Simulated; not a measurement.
# Cu5Gd, PBE: a self-consistent calculation at fixed positions

Program: an electronic-structure code (development build), plane waves with its own PAW datasets. The cell matches entry 1524015 of the Crystallography Open Database, at 0.980 times its volume per atom.

## Input

Lengths are in Å, energies in eV and positions fractional. Keys for the starting density, mixing and convergence are left out.

```yaml
crystal:
  lattice:
    - [4.975599, 0.0, 0.0]
    - [-2.487799, 4.308998, 0.0]
    - [0.0, 0.0, 4.09171]
  atoms:
    - { symbol: Cu, position: [0.5, 0.0, 0.5] }
    - { symbol: Cu, position: [0.5, 0.5, 0.5] }
    - { symbol: Cu, position: [0.0, 0.5, 0.5] }
    - { symbol: Cu, position: [0.3333, 0.6667, 0.0] }
    - { symbol: Cu, position: [0.6666, 0.3333, 0.0] }
    - { symbol: Gd, position: [0.0, 0.0, 0.0] }
kpoints:
  mp_grid: { grid: [4, 4, 5], shift: [0.0, 0.0, 0.5] }
magnetization:
  spin_polarized: false
scf:
  occupations: { method: fermi_dirac }
  lower_state_search: "off"
hamiltonian:
  pseudopotentials: { kind: paw }
  xc: pbe
basis:
  ecutwfc: 420
```

## Result

- Free energy: -42452.0161 eV per cell, -7075.3360 eV per atom (its zero depends on the PAW datasets)
- Energy extrapolated to zero smearing: -42451.5472 eV per cell
- Valence electrons: 113
- k-points at the start of the run: 21
- Spin: not polarised

Electrons near each atom are the smooth valence density's integral over a sphere (radii in Å: Cu 1.40, Gd 1.40). The spheres may overlap, only waves up to 11 Å⁻¹ are summed, and the values aren't ionic charges.

| Atom | Electrons |
|---|---|
| Cu 1 | 18.87 |
| Cu 2 | 18.87 |
| Cu 3 | 18.87 |
| Cu 4 | 18.79 |
| Cu 5 | 18.79 |
| Gd 6 | 15.89 |

Long-wave Fourier components of the smooth valence density, as its integral over the cell times exp(-iG·r), in electrons:

| h k l | d, Å | Re | Im |
|---|---|---|---|
| 0 1 0 | 4.309 | -19.7 | 0.00 |
| 1 0 0 | 4.309 | -19.7 | -0.01 |
| 1 -1 0 | 4.309 | -19.7 | -0.01 |
| 0 0 1 | 4.092 | -3.18 | 0.00 |
| 0 1 1 | 2.967 | 10.5 | 0.00 |
| 0 1 -1 | 2.967 | 10.5 | 0.00 |
| 1 0 1 | 2.967 | 10.5 | 0.00 |
| 1 0 -1 | 2.967 | 10.5 | 0.00 |
| 1 -1 1 | 2.967 | 10.5 | 0.00 |
| 1 -1 -1 | 2.967 | 10.5 | 0.00 |
| 1 1 0 | 2.488 | 21.9 | 0.01 |
| 1 -2 0 | 2.488 | 21.9 | 0.01 |
| 2 -1 0 | 2.488 | 21.9 | 0.02 |
| 0 2 0 | 2.155 | 31.3 | 0.00 |

This state isn't known to be the ground state.
